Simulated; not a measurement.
# Gd3Zn11, a composed functional: a self-consistent calculation at fixed positions

Program: an electronic-structure code (development build), plane waves with its own PAW datasets. The cell is a slab in vacuum. It was generated, and needn't be a real material.

## Input

Lengths are in Å, energies in eV and positions fractional. Keys for the starting density, mixing and convergence are left out.

```yaml
crystal:
  lattice:
    - [4.249362, 0.0, 0.0]
    - [1.811398, 7.829499, 0.0]
    - [0.0, 0.0, 17.603064]
  atoms:
    - { symbol: Gd, position: [0.20981, 0.27828, 0.244526] }
    - { symbol: Zn, position: [0.018736, 0.553638, 0.058506] }
    - { symbol: Gd, position: [0.982113, 0.689348, 0.384009] }
    - { symbol: Gd, position: [0.42368, 0.849178, 0.146036] }
    - { symbol: Zn, position: [0.888255, 0.875069, 0.018671] }
    - { symbol: Zn, position: [0.373644, 0.88532, 0.330176] }
    - { symbol: Zn, position: [0.216358, 0.247252, 0.089254] }
    - { symbol: Zn, position: [0.022924, 0.623928, 0.197742] }
    - { symbol: Zn, position: [0.792183, 0.114548, 0.141638] }
    - { symbol: Zn, position: [0.528134, 0.596783, 0.260468] }
    - { symbol: Zn, position: [0.64297, 0.420571, 0.383134] }
    - { symbol: Zn, position: [0.825043, 0.979942, 0.257056] }
    - { symbol: Zn, position: [0.577026, 0.432874, 0.138702] }
    - { symbol: Zn, position: [0.753263, 0.089581, 0.39875] }
kpoints:
  mp_grid: { grid: [4, 3, 1], shift: [0.5, 0.0, 0.0] }
magnetization:
  spin_polarized: false
scf:
  occupations: { method: fermi_dirac }
  lower_state_search: standard
hamiltonian:
  pseudopotentials: { kind: paw }
  xc: { exchange: r2scan, correlation: pbesol }
basis:
  ecutwfc: 500
```

## Result

- Free energy: -64682.6664 eV per cell, -4620.1905 eV per atom (its zero depends on the PAW datasets)
- Energy extrapolated to zero smearing: -64682.4352 eV per cell
- Valence electrons: 186
- k-points at the start of the run: 6
- Spin: not polarised

Electrons near each atom are the smooth valence density's integral over a sphere (radii in Å: Gd 1.40, Zn 1.40). The spheres may overlap, only waves up to 11 Å⁻¹ are summed, and the values aren't ionic charges.

| Atom | Electrons |
|---|---|
| Gd 1 | 15.89 |
| Zn 2 | 11.21 |
| Gd 3 | 15.91 |
| Gd 4 | 15.92 |
| Zn 5 | 10.98 |
| Zn 6 | 11.44 |
| Zn 7 | 11.36 |
| Zn 8 | 11.58 |
| Zn 9 | 11.59 |
| Zn 10 | 11.65 |
| Zn 11 | 11.21 |
| Zn 12 | 11.53 |
| Zn 13 | 11.45 |
| Zn 14 | 11.03 |

Long-wave Fourier components of the smooth valence density, as its integral over the cell times exp(-iG·r), in electrons:

| h k l | d, Å | Re | Im |
|---|---|---|---|
| 0 0 1 | 17.603 | 24.6 | -134 |
| 0 0 2 | 8.802 | -32.3 | -16.2 |
| 0 1 0 | 7.830 | -1.71 | 12.4 |
| 0 1 1 | 7.154 | 6.18 | 0.41 |
| 0 1 -1 | 7.154 | -6.16 | -4.72 |
| 0 0 3 | 5.868 | 3.23 | -28.4 |
| 0 1 2 | 5.850 | -10.5 | 4.35 |
| 0 1 -2 | 5.850 | 13.0 | -2.06 |
| 0 1 3 | 4.695 | 2.44 | 18.2 |
| 0 1 -3 | 4.695 | 5.84 | 12.0 |
| 0 0 4 | 4.401 | -26.9 | 0.90 |
| 1 0 0 | 4.140 | 9.28 | 11.9 |
| 1 1 0 | 4.057 | -2.35 | 18.6 |
| 1 0 1 | 4.030 | 12.4 | -7.65 |

This state isn't known to be the ground state.
